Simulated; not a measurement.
# W2Al2B2KSe2Sn, PBE: a self-consistent calculation at fixed positions

Program: an electronic-structure code (development build), plane waves with its own PAW datasets. The cell is a stack of two films. It was generated, and needn't be a real material.

## Input

Lengths are in Å, energies in eV and positions fractional. Keys for the starting density, mixing and convergence are left out.

```yaml
crystal:
  lattice:
    - [9.887231, 0.040336, 0.12112]
    - [0.014119, 3.381111, 0.117659]
    - [0.071902, 0.199552, 6.054843]
  atoms:
    - { symbol: W, position: [0.378036, 0.13877, 0.210127] }
    - { symbol: W, position: [0.996803, 0.650939, 0.15613] }
    - { symbol: Al, position: [0.578831, 0.669909, 0.180199] }
    - { symbol: Al, position: [0.809336, 0.229376, 0.148594] }
    - { symbol: B, position: [0.223256, 0.644643, 0.14039] }
    - { symbol: B, position: [0.16333, 0.212397, 0.198997] }
    - { symbol: K, position: [0.227792, 0.060416, 0.829707] }
    - { symbol: Se, position: [0.472872, 0.493083, 0.55559] }
    - { symbol: Se, position: [0.894113, 0.005801, 0.550005] }
    - { symbol: Sn, position: [0.730179, 0.468682, 0.799309] }
kpoints:
  mp_grid: { grid: [2, 5, 3], shift: [0.0, 0.5, 0.0] }
magnetization:
  spin_polarized: false
scf:
  occupations: { method: fermi_dirac }
  lower_state_search: "off"
hamiltonian:
  pseudopotentials: { kind: paw }
  xc: pbe
basis:
  ecutwfc: 420
```

## Result

- Free energy: -40649.1756 eV per cell, -4064.9176 eV per atom (its zero depends on the PAW datasets)
- Energy extrapolated to zero smearing: -40649.0506 eV per cell
- Valence electrons: 95
- k-points at the start of the run: 16
- Spin: not polarised

Electrons near each atom are the smooth valence density's integral over a sphere (radii in Å: W 1.40, Al 1.40, B 1.15, K 1.40, Se 1.40, Sn 1.40). The spheres may overlap, only waves up to 11 Å⁻¹ are summed, and the values aren't ionic charges.

| Atom | Electrons |
|---|---|
| W 1 | 12.51 |
| W 2 | 12.43 |
| Al 3 | 2.22 |
| Al 4 | 2.57 |
| B 5 | 3.21 |
| B 6 | 3.20 |
| K 7 | 8.13 |
| Se 8 | 14.98 |
| Se 9 | 14.95 |
| Sn 10 | 12.32 |

Long-wave Fourier components of the smooth valence density, as its integral over the cell times exp(-iG·r), in electrons:

| h k l | d, Å | Re | Im |
|---|---|---|---|
| 1 0 0 | 9.885 | 0.73 | 1.30 |
| 0 0 1 | 6.043 | -5.94 | -1.62 |
| 1 0 1 | 5.211 | -8.24 | -12.2 |
| 1 0 -1 | 5.102 | 22.2 | -4.51 |
| 2 0 0 | 4.942 | 6.44 | 21.5 |
| 2 0 1 | 3.871 | -10.4 | -30.2 |
| 2 0 -1 | 3.782 | -21.2 | -0.53 |
| 0 1 0 | 3.375 | -4.04 | -4.89 |
| 3 0 0 | 3.295 | -3.53 | -2.12 |
| 1 1 0 | 3.201 | 9.67 | 2.02 |
| 1 -1 0 | 3.187 | 17.9 | -16.7 |
| 0 1 1 | 3.035 | 0.33 | -2.78 |
| 0 0 2 | 3.022 | -3.15 | -18.2 |
| 3 0 1 | 2.922 | 15.1 | -16.5 |

This state isn't known to be the ground state.
